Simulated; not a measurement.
# Ag6P2O8, a composed functional: a self-consistent calculation at fixed positions

Program: an electronic-structure code (development build), plane waves with its own PAW datasets. The cell matches entry 1007043 of the Crystallography Open Database, at 1.001 times its volume per atom.

## Input

Lengths are in Å, energies in eV and positions fractional. Keys for the starting density, mixing and convergence are left out.

```yaml
crystal:
  lattice:
    - [6.027944, 0.0, 0.0]
    - [0.0, 6.027944, 0.0]
    - [0.0, 0.0, 6.027944]
  atoms:
    - { symbol: Ag, position: [0.25, 0.0, 0.5] }
    - { symbol: Ag, position: [0.5, 0.25, 0.0] }
    - { symbol: Ag, position: [0.75, 0.0, 0.5] }
    - { symbol: Ag, position: [0.5, 0.75, 0.0] }
    - { symbol: Ag, position: [0.0, 0.5, 0.25] }
    - { symbol: Ag, position: [0.0, 0.5, 0.75] }
    - { symbol: P, position: [0.0, 0.0, 0.0] }
    - { symbol: P, position: [0.5, 0.5, 0.5] }
    - { symbol: O, position: [0.1486, 0.1486, 0.1486] }
    - { symbol: O, position: [0.6486, 0.3514, 0.3514] }
    - { symbol: O, position: [0.8514, 0.8514, 0.1486] }
    - { symbol: O, position: [0.3514, 0.6486, 0.3514] }
    - { symbol: O, position: [0.1486, 0.8514, 0.8514] }
    - { symbol: O, position: [0.6486, 0.6486, 0.6486] }
    - { symbol: O, position: [0.8514, 0.1486, 0.8514] }
    - { symbol: O, position: [0.3514, 0.3514, 0.6486] }
kpoints:
  mp_grid: { grid: [3, 3, 3], shift: [0.5, 0.5, 0.5] }
magnetization:
  spin_polarized: false
scf:
  occupations: { method: gaussian, width: 0.2507 }
  lower_state_search: "off"
hamiltonian:
  pseudopotentials: { kind: paw }
  xc: { exchange: r2scan, correlation: pbe }
basis:
  ecutwfc: 500
```

## Result

- Free energy: -51687.7860 eV per cell, -3230.4866 eV per atom (its zero depends on the PAW datasets)
- Energy extrapolated to zero smearing: -51687.7860 eV per cell
- Valence electrons: 172
- k-points at the start of the run: 4
- Spin: not polarised

Electrons near each atom are the smooth valence density's integral over a sphere (radii in Å: Ag 1.40, P 1.39, O 0.95). The spheres may overlap, only waves up to 11 Å⁻¹ are summed, and the values aren't ionic charges.

| Atom | Electrons |
|---|---|
| Ag 1 | 17.89 |
| Ag 2 | 17.89 |
| Ag 3 | 17.89 |
| Ag 4 | 17.89 |
| Ag 5 | 17.89 |
| Ag 6 | 17.89 |
| P 7 | 9.52 |
| P 8 | 9.52 |
| O 9 | 5.90 |
| O 10 | 5.90 |
| O 11 | 5.90 |
| O 12 | 5.90 |
| O 13 | 5.90 |
| O 14 | 5.90 |
| O 15 | 5.90 |
| O 16 | 5.90 |

Long-wave Fourier components of the smooth valence density, as its integral over the cell times exp(-iG·r), in electrons:

| h k l | d, Å | Re | Im |
|---|---|---|---|
| 0 1 1 | 4.262 | -10.3 | 0.00 |
| 0 1 -1 | 4.262 | -10.3 | 0.00 |
| 1 0 1 | 4.262 | -10.3 | 0.00 |
| 1 0 -1 | 4.262 | -10.3 | 0.00 |
| 1 1 0 | 4.262 | -10.3 | 0.00 |
| 1 -1 0 | 4.262 | -10.3 | 0.00 |
| 0 0 2 | 3.014 | 18.1 | 0.00 |
| 0 2 0 | 3.014 | 18.1 | 0.00 |
| 2 0 0 | 3.014 | 18.1 | 0.00 |
| 0 1 2 | 2.696 | 46.9 | 0.00 |
| 0 1 -2 | 2.696 | 46.9 | 0.00 |
| 0 2 1 | 2.696 | -46.9 | 0.00 |
| 0 2 -1 | 2.696 | -46.9 | 0.00 |
| 1 0 2 | 2.696 | -46.9 | 0.00 |

This state isn't known to be the ground state.
